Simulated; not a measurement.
# CaSe, PBE: a self-consistent calculation at fixed positions

Program: an electronic-structure code (development build), plane waves with its own PAW datasets. The cell is strained, with displaced atoms. It was generated, and needn't be a real material.

## Input

Lengths are in Å, energies in eV and positions fractional. Keys for the starting density, mixing and convergence are left out.

```yaml
crystal:
  lattice:
    - [-0.009788, 2.954864, 3.101121]
    - [3.072142, -0.000307, 3.091641]
    - [3.050408, 2.923649, 0.021427]
  atoms:
    - { symbol: Ca, position: [0.993573, 0.03363, 0.994888] }
    - { symbol: Se, position: [0.464898, 0.468881, 0.52697] }
kpoints:
  mp_grid: { grid: [5, 5, 5], shift: [0.5, 0.0, 0.0] }
magnetization:
  spin_polarized: false
scf:
  occupations: { method: fermi_dirac, width: 0.0148 }
  lower_state_search: "off"
hamiltonian:
  pseudopotentials: { kind: paw }
  xc: pbe
basis:
  ecutwfc: 420
```

## Result

- Free energy: -7289.8822 eV per cell, -3644.9411 eV per atom (its zero depends on the PAW datasets)
- Energy extrapolated to zero smearing: -7289.8822 eV per cell
- Valence electrons: 26
- k-points at the start of the run: 63
- Spin: not polarised

Electrons near each atom are the smooth valence density's integral over a sphere (radii in Å: Ca 1.40, Se 1.40). The spheres may overlap, only waves up to 11 Å⁻¹ are summed, and the values aren't ionic charges.

| Atom | Electrons |
|---|---|
| Ca 1 | 8.41 |
| Se 2 | 15.11 |

Long-wave Fourier components of the smooth valence density, as its integral over the cell times exp(-iG·r), in electrons:

| h k l | d, Å | Re | Im |
|---|---|---|---|
| 1 0 0 | 3.517 | -5.47 | -2.40 |
| 0 1 0 | 3.501 | -5.65 | -3.68 |
| 1 1 1 | 3.501 | -5.44 | -3.83 |
| 0 0 1 | 3.468 | -5.55 | 2.23 |
| 1 1 0 | 3.086 | 15.8 | 3.54 |
| 0 1 1 | 3.066 | 16.7 | -0.72 |
| 1 0 1 | 2.939 | 16.3 | 0.95 |
| 1 2 1 | 2.179 | 11.4 | 2.21 |
| 1 0 -1 | 2.171 | 11.8 | 3.22 |
| 2 1 1 | 2.139 | 11.3 | 3.33 |
| 1 -1 0 | 2.133 | 12.0 | 1.19 |
| 0 1 -1 | 2.117 | 11.4 | 1.98 |
| 1 1 2 | 2.111 | 12.0 | 0.21 |
| 2 2 1 | 1.857 | -2.56 | -5.36 |

This state isn't known to be the ground state.
